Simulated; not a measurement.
# ReF6Rb2, r2SCAN: a self-consistent calculation at fixed positions

Program: an electronic-structure code (development build), plane waves with its own PAW datasets. The cell is a slab in vacuum. It was generated, and needn't be a real material.

## Input

Lengths are in Å, energies in eV and positions fractional. Keys for the starting density, mixing and convergence are left out.

```yaml
crystal:
  lattice:
    - [7.327201, 0.0, 0.0]
    - [2.074674, -5.443305, 0.0]
    - [0.0, 0.0, 11.728373]
  atoms:
    - { symbol: Re, position: [0.791699, 0.082291, 0.150012] }
    - { symbol: F, position: [0.056917, 0.928784, 0.177631] }
    - { symbol: F, position: [0.794565, 0.337274, 0.045072] }
    - { symbol: F, position: [0.796644, 0.888154, 0.035267] }
    - { symbol: F, position: [0.767101, 0.333201, 0.253519] }
    - { symbol: F, position: [0.763771, 0.877688, 0.258394] }
    - { symbol: F, position: [0.502723, 0.245527, 0.114643] }
    - { symbol: Rb, position: [0.096157, 0.418411, 0.156595] }
    - { symbol: Rb, position: [0.456301, 0.759286, 0.135892] }
kpoints:
  mp_grid: { grid: [3, 4, 1], shift: [0.5, 0.5, 0.0] }
magnetization:
  spin_polarized: false
scf:
  occupations: { method: fermi_dirac }
  lower_state_search: "off"
hamiltonian:
  pseudopotentials: { kind: paw }
  xc: r2scan
basis:
  ecutwfc: 500
```

## Result

- Free energy: -22298.8115 eV per cell, -2477.6457 eV per atom (its zero depends on the PAW datasets)
- Energy extrapolated to zero smearing: -22298.6767 eV per cell
- Valence electrons: 75
- k-points at the start of the run: 6
- Spin: not polarised

Electrons near each atom are the smooth valence density's integral over a sphere (radii in Å: Re 1.40, F 0.96, Rb 1.40). The spheres may overlap, only waves up to 11 Å⁻¹ are summed, and the values aren't ionic charges.

| Atom | Electrons |
|---|---|
| Re 1 | 15.28 |
| F 2 | 6.84 |
| F 3 | 6.79 |
| F 4 | 6.87 |
| F 5 | 6.81 |
| F 6 | 6.84 |
| F 7 | 6.76 |
| Rb 8 | 7.46 |
| Rb 9 | 7.45 |

Long-wave Fourier components of the smooth valence density, as its integral over the cell times exp(-iG·r), in electrons:

| h k l | d, Å | Re | Im |
|---|---|---|---|
| 0 0 1 | 11.728 | 39.7 | -52.9 |
| 1 0 0 | 6.847 | 7.01 | 30.8 |
| 1 0 1 | 5.913 | 21.3 | 8.82 |
| 1 0 -1 | 5.913 | -17.4 | 20.3 |
| 0 0 2 | 5.864 | -12.3 | -42.4 |
| 0 1 0 | 5.443 | 14.0 | -8.89 |
| 1 1 0 | 5.273 | 12.6 | 12.1 |
| 0 1 1 | 4.937 | 1.14 | -16.7 |
| 0 1 -1 | 4.937 | 13.0 | 4.62 |
| 1 1 1 | 4.809 | 15.0 | -2.66 |
| 1 1 -1 | 4.809 | -1.63 | 16.9 |
| 1 0 2 | 4.454 | 3.72 | -3.67 |
| 1 0 -2 | 4.454 | -12.9 | -0.74 |
| 0 1 2 | 3.990 | -11.4 | -9.26 |

This state isn't known to be the ground state.
